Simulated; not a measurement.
# OAl, a composed functional: a self-consistent calculation at fixed positions

Program: an electronic-structure code (development build), plane waves with its own PAW datasets. The system is an isolated atom, molecule or cluster in a periodic box.

## Input

Lengths are in Å, energies in eV and positions fractional. Keys for the starting density, mixing and convergence are left out.

```yaml
crystal:
  lattice:
    - [9.445728, 0.0, 0.0]
    - [0.0, 9.445728, 0.0]
    - [0.0, 0.0, 9.445728]
  atoms:
    - { symbol: O, position: [0.5, 0.5, 0.415387816], spin: -3.0 }
    - { symbol: Al, position: [0.5, 0.5, 0.584612184], spin: 0.09 }
kpoints:
  mp_grid: { grid: [1, 1, 1], shift: [0.0, 0.0, 0.0] }
magnetization:
  spin_polarized: true
scf:
  occupations: { method: fermi_dirac }
  lower_state_search: "off"
hamiltonian:
  pseudopotentials: { kind: paw }
  xc:
    exchange: { pbe: { weight: 1.0, kappa: 0.958, mu: 0.1241 } }
    correlation: pbe
basis:
  ecutwfc: 420
```

## Result

- Free energy: -1079.0169 eV per cell, -539.5085 eV per atom (its zero depends on the PAW datasets)
- Valence electrons: 9
- Spin: collinear
- Total spin moment of the cell: about -1.0 μB

Electrons near each atom are the smooth valence density's integral over a sphere (radii in Å: O 0.95, Al 1.40). The spheres may overlap, only waves up to 11 Å⁻¹ are summed, and the values aren't ionic charges. The spin moments are the program's own, from other spheres that don't overlap.

| Atom | Electrons | Spin moment, μB |
|---|---|---|
| O 1 | 5.56 | -0.25 |
| Al 2 | 2.80 | -0.04 |

Long-wave Fourier components of the smooth valence density, as its integral over the cell times exp(-iG·r), in electrons:

| h k l | d, Å | Re | Im |
|---|---|---|---|
| 0 0 1 | 9.446 | -7.20 | -2.17 |
| 0 1 0 | 9.446 | -8.38 | 0.00 |
| 1 0 0 | 9.446 | -8.38 | 0.00 |
| 0 1 1 | 6.679 | 6.72 | 2.18 |
| 0 1 -1 | 6.679 | 6.72 | -2.18 |
| 1 0 1 | 6.679 | 6.72 | 2.18 |
| 1 0 -1 | 6.679 | 6.72 | -2.18 |
| 1 1 0 | 6.679 | 7.82 | 0.00 |
| 1 -1 0 | 6.679 | 7.82 | 0.00 |
| 1 1 1 | 5.454 | -6.30 | -2.18 |
| 1 1 -1 | 5.454 | -6.30 | 2.18 |
| 1 -1 1 | 5.454 | -6.30 | -2.18 |
| 1 -1 -1 | 5.454 | -6.30 | 2.18 |
| 0 0 2 | 4.723 | 3.38 | 3.92 |

This state isn't known to be the ground state.
